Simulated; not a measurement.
# BaSnP2O8, PBE: a self-consistent calculation at fixed positions

Program: an electronic-structure code (development build), plane waves with its own PAW datasets. The cell is disordered. It was generated, and needn't be a real material.

## Input

Lengths are in Å, energies in eV and positions fractional. Keys for the starting density, mixing and convergence are left out.

```yaml
crystal:
  lattice:
    - [5.792803, 0.463237, 1.54978]
    - [-1.209707, 5.900875, -0.701377]
    - [0.200742, 0.365603, 5.491233]
  atoms:
    - { symbol: Ba, position: [0.222181, 0.787849, 0.502313] }
    - { symbol: Sn, position: [0.727257, 0.604808, 0.0449] }
    - { symbol: P, position: [0.437059, 0.319152, 0.519739] }
    - { symbol: P, position: [0.912429, 0.198802, 0.795846] }
    - { symbol: O, position: [0.596134, 0.128056, 0.150951] }
    - { symbol: O, position: [0.711571, 0.587516, 0.593634] }
    - { symbol: O, position: [0.823341, 0.334355, 0.312249] }
    - { symbol: O, position: [0.862116, 0.021901, 0.360827] }
    - { symbol: O, position: [0.132562, 0.390718, 0.036508] }
    - { symbol: O, position: [0.431006, 0.19994, 0.906482] }
    - { symbol: O, position: [0.11444, 0.28872, 0.381845] }
    - { symbol: O, position: [0.117446, 0.014208, 0.031438] }
kpoints:
  mp_grid: { grid: [3, 3, 4], shift: [0.5, 0.5, 0.5] }
magnetization:
  spin_polarized: false
scf:
  occupations: { method: fermi_dirac }
  lower_state_search: "off"
hamiltonian:
  pseudopotentials: { kind: paw }
  xc: pbe
basis:
  ecutwfc: 420
```

## Result

- Free energy: -17998.3529 eV per cell, -1499.8627 eV per atom (its zero depends on the PAW datasets)
- Energy extrapolated to zero smearing: -17998.2162 eV per cell
- Valence electrons: 82
- k-points at the start of the run: 18
- Spin: not polarised

Electrons near each atom are the smooth valence density's integral over a sphere (radii in Å: Ba 1.40, Sn 1.40, P 1.39, O 0.95). The spheres may overlap, only waves up to 11 Å⁻¹ are summed, and the values aren't ionic charges.

| Atom | Electrons |
|---|---|
| Ba 1 | 7.30 |
| Sn 2 | 11.90 |
| P 3 | 3.99 |
| P 4 | 3.84 |
| O 5 | 5.33 |
| O 6 | 5.38 |
| O 7 | 5.29 |
| O 8 | 5.24 |
| O 9 | 5.27 |
| O 10 | 5.25 |
| O 11 | 5.34 |
| O 12 | 5.25 |

Long-wave Fourier components of the smooth valence density, as its integral over the cell times exp(-iG·r), in electrons:

| h k l | d, Å | Re | Im |
|---|---|---|---|
| 0 1 0 | 5.998 | -4.55 | -14.0 |
| 1 0 0 | 5.689 | 6.36 | 8.99 |
| 0 0 1 | 5.258 | 5.92 | -12.8 |
| 1 0 1 | 4.587 | 2.69 | -2.20 |
| 1 -1 0 | 4.441 | 7.01 | -7.88 |
| 0 1 -1 | 3.984 | 5.45 | -1.39 |
| 0 1 1 | 3.924 | -6.68 | -6.01 |
| 1 -1 1 | 3.881 | 12.2 | -3.64 |
| 1 1 0 | 3.873 | -2.88 | -10.6 |
| 1 1 1 | 3.445 | -11.9 | -2.64 |
| 1 0 -1 | 3.398 | -8.54 | 7.56 |
| 1 -1 -1 | 3.051 | -1.57 | -11.3 |
| 0 2 0 | 2.999 | -1.33 | -8.62 |
| 2 0 1 | 2.879 | -1.96 | -5.21 |

This state isn't known to be the ground state.
